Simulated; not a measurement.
# CsEuCl3, r2SCAN: a self-consistent calculation at fixed positions

Program: an electronic-structure code (development build), plane waves with its own PAW datasets. The cell matches entry 2101581 of the Crystallography Open Database, at 0.993 times its volume per atom.

## Input

Lengths are in Å, energies in eV and positions fractional. Keys for the starting density, mixing and convergence are left out.

```yaml
crystal:
  lattice:
    - [5.573989, 0.0, 0.0]
    - [0.0, 5.573989, 0.0]
    - [0.0, 0.0, 5.604911]
  atoms:
    - { symbol: Cs, position: [0.0, 0.0, 0.0] }
    - { symbol: Eu, position: [0.5, 0.5, 0.512] }
    - { symbol: Cl, position: [0.5, 0.5, 0.974] }
    - { symbol: Cl, position: [0.0, 0.5, 0.5] }
    - { symbol: Cl, position: [0.5, 0.0, 0.5] }
kpoints:
  mp_grid: { grid: [3, 3, 3], shift: [0.5, 0.5, 0.0] }
magnetization:
  spin_polarized: false
scf:
  occupations: { method: fermi_dirac }
  lower_state_search: "off"
hamiltonian:
  pseudopotentials: { kind: paw }
  xc: r2scan
basis:
  ecutwfc: 500
```

## Result

- Free energy: -17721.3765 eV per cell, -3544.2753 eV per atom (its zero depends on the PAW datasets)
- Energy extrapolated to zero smearing: -17721.3002 eV per cell
- Valence electrons: 47
- k-points at the start of the run: 6
- Spin: not polarised

Electrons near each atom are the smooth valence density's integral over a sphere (radii in Å: Cs 1.40, Eu 1.40, Cl 1.28). The spheres may overlap, only waves up to 11 Å⁻¹ are summed, and the values aren't ionic charges.

| Atom | Electrons |
|---|---|
| Cs 1 | 6.67 |
| Eu 2 | 14.85 |
| Cl 3 | 6.27 |
| Cl 4 | 6.26 |
| Cl 5 | 6.26 |

Long-wave Fourier components of the smooth valence density, as its integral over the cell times exp(-iG·r), in electrons:

| h k l | d, Å | Re | Im |
|---|---|---|---|
| 0 0 1 | 5.605 | -13.6 | 2.03 |
| 0 1 0 | 5.574 | -13.5 | 0.00 |
| 1 0 0 | 5.574 | -13.5 | 0.00 |
| 0 1 1 | 3.952 | 11.6 | -1.70 |
| 0 1 -1 | 3.952 | 11.6 | 1.70 |
| 1 0 1 | 3.952 | 11.6 | -1.70 |
| 1 0 -1 | 3.952 | 11.6 | 1.70 |
| 1 1 0 | 3.941 | 11.6 | 0.00 |
| 1 -1 0 | 3.941 | 11.6 | 0.00 |
| 1 1 1 | 3.224 | 4.75 | 1.43 |
| 1 1 -1 | 3.224 | 4.75 | -1.43 |
| 1 -1 1 | 3.224 | 4.75 | 1.43 |
| 1 -1 -1 | 3.224 | 4.75 | -1.43 |
| 0 0 2 | 2.803 | 21.1 | -0.32 |

A later search on this cell and these settings reached a state 30 meV per atom lower, so the state above isn't the ground state.
